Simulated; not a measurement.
# As2Mn2O7, PBE: a self-consistent calculation at fixed positions

Program: an electronic-structure code (development build), plane waves with its own PAW datasets. The cell matches entry 2104871 of the Crystallography Open Database, at 1.007 times its volume per atom.

## Input

Lengths are in Å, energies in eV and positions fractional. Keys for the starting density, mixing and convergence are left out.

```yaml
crystal:
  lattice:
    - [3.38009285, 4.38764654, 0.0]
    - [3.38009285, -4.38764654, 0.0]
    - [1.05954741, 0.0, -4.69279395]
  atoms:
    - { symbol: As, position: [0.77188, 0.77188, 0.4066] }
    - { symbol: As, position: [0.22812, 0.22812, 0.5934] }
    - { symbol: Mn, position: [0.69269, 0.30731, 0.0], spin: 4.5 }
    - { symbol: Mn, position: [0.30731, 0.69269, 0.0], spin: -4.5 }
    - { symbol: O, position: [0.6069, 0.6069, 0.7208] }
    - { symbol: O, position: [0.3931, 0.3931, 0.2792] }
    - { symbol: O, position: [0.0, 0.0, 0.5] }
    - { symbol: O, position: [0.6086, 0.926, 0.2164] }
    - { symbol: O, position: [0.074, 0.3914, 0.7836] }
    - { symbol: O, position: [0.3914, 0.074, 0.7836] }
    - { symbol: O, position: [0.926, 0.6086, 0.2164] }
kpoints:
  mp_grid: { grid: [4, 4, 4], shift: [0.0, 0.0, 0.0] }
magnetization:
  spin_polarized: true
scf:
  occupations: { method: tetrahedron }
hamiltonian:
  pseudopotentials: { kind: paw }
  xc: pbe
basis:
  ecutwfc: 420
```

## Result

- Free energy: -21478.8319 eV per cell, -1952.6211 eV per atom (its zero depends on the PAW datasets)
- Valence electrons: 102
- k-points at the start of the run: 24
- Spin: collinear
- Total spin moment of the cell: about 0.0 μB

Electrons near each atom are the smooth valence density's integral over a sphere (radii in Å: As 1.40, Mn 1.40, O 0.95). The spheres may overlap, only waves up to 11 Å⁻¹ are summed, and the values aren't ionic charges. The spin moments are the program's own, from other spheres that don't overlap.

| Atom | Electrons | Spin moment, μB |
|---|---|---|
| As 1 | 16.93 | 0.00 |
| As 2 | 16.93 | 0.00 |
| Mn 3 | 14.03 | 4.11 |
| Mn 4 | 14.03 | -4.11 |
| O 5 | 5.82 | 0.00 |
| O 6 | 5.82 | 0.00 |
| O 7 | 5.97 | 0.00 |
| O 8 | 5.80 | 0.00 |
| O 9 | 5.80 | 0.00 |
| O 10 | 5.80 | 0.00 |
| O 11 | 5.80 | 0.00 |

Long-wave Fourier components of the smooth valence density, as its integral over the cell times exp(-iG·r), in electrons:

| h k l | d, Å | Re | Im |
|---|---|---|---|
| 0 1 0 | 5.272 | -7.50 | 0.00 |
| 1 0 0 | 5.272 | -7.50 | 0.00 |
| 0 0 1 | 4.693 | 1.98 | 0.00 |
| 1 -1 0 | 4.388 | 12.4 | 0.00 |
| 0 1 1 | 3.859 | 2.68 | 0.00 |
| 1 0 1 | 3.859 | 2.68 | 0.00 |
| 1 1 0 | 3.297 | -9.95 | 0.00 |
| 0 1 -1 | 3.234 | -28.3 | 0.00 |
| 1 0 -1 | 3.234 | -28.3 | 0.00 |
| 1 -1 1 | 3.205 | -40.8 | 0.00 |
| 1 -1 -1 | 3.205 | -40.8 | 0.00 |
| 1 1 1 | 3.030 | 43.3 | 0.00 |
| 1 -2 0 | 2.674 | 15.4 | 0.00 |
| 2 -1 0 | 2.674 | 15.4 | 0.00 |

This state isn't known to be the ground state.
